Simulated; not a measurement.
# Ru3LuB2, PBE: a self-consistent calculation at fixed positions

Program: an electronic-structure code (development build), plane waves with its own PAW datasets. The cell matches entry 4331427 of the Crystallography Open Database, at 1.005 times its volume per atom.

## Input

Lengths are in Å, energies in eV and positions fractional. Keys for the starting density, mixing and convergence are left out.

```yaml
crystal:
  lattice:
    - [2.723907, 4.717944, 0.0]
    - [-2.723907, 4.717944, 0.0]
    - [0.0, 0.0, 3.020888]
  atoms:
    - { symbol: Ru, position: [0.5, 0.5, 0.5] }
    - { symbol: Ru, position: [0.5, 0.0, 0.5] }
    - { symbol: Ru, position: [0.0, 0.5, 0.5] }
    - { symbol: Lu, position: [0.0, 0.0, 0.0] }
    - { symbol: B, position: [0.3333, 0.3334, 0.0] }
    - { symbol: B, position: [0.6666, 0.6667, 0.0] }
kpoints:
  mp_grid: { grid: [4, 4, 6], shift: [0.0, 0.0, 0.5] }
magnetization:
  spin_polarized: false
scf:
  occupations: { method: fermi_dirac }
  lower_state_search: "off"
hamiltonian:
  pseudopotentials: { kind: paw }
  xc: pbe
basis:
  ecutwfc: 420
```

## Result

- Free energy: -32683.0670 eV per cell, -5447.1778 eV per atom (its zero depends on the PAW datasets)
- Energy extrapolated to zero smearing: -32682.9955 eV per cell
- Valence electrons: 79
- k-points at the start of the run: 21
- Spin: not polarised

Electrons near each atom are the smooth valence density's integral over a sphere (radii in Å: Ru 1.40, Lu 1.40, B 1.15). The spheres may overlap, only waves up to 11 Å⁻¹ are summed, and the values aren't ionic charges.

| Atom | Electrons |
|---|---|
| Ru 1 | 15.56 |
| Ru 2 | 15.56 |
| Ru 3 | 15.56 |
| Lu 4 | 22.95 |
| B 5 | 3.20 |
| B 6 | 3.20 |

Long-wave Fourier components of the smooth valence density, as its integral over the cell times exp(-iG·r), in electrons:

| h k l | d, Å | Re | Im |
|---|---|---|---|
| 0 1 0 | 4.718 | 5.91 | 0.00 |
| 1 0 0 | 4.718 | 5.91 | 0.00 |
| 1 1 0 | 4.718 | 5.91 | 0.00 |
| 0 0 1 | 3.021 | -9.08 | 0.00 |
| 1 -1 0 | 2.724 | 9.57 | 0.00 |
| 1 2 0 | 2.724 | 9.57 | 0.00 |
| 2 1 0 | 2.724 | 9.57 | 0.00 |
| 0 1 1 | 2.544 | 22.5 | 0.00 |
| 0 1 -1 | 2.544 | 22.5 | 0.00 |
| 1 0 1 | 2.544 | 22.5 | 0.00 |
| 1 0 -1 | 2.544 | 22.5 | 0.00 |
| 1 1 1 | 2.544 | 22.5 | 0.00 |
| 1 1 -1 | 2.544 | 22.5 | 0.00 |
| 0 2 0 | 2.359 | 35.7 | 0.00 |

This state isn't known to be the ground state.
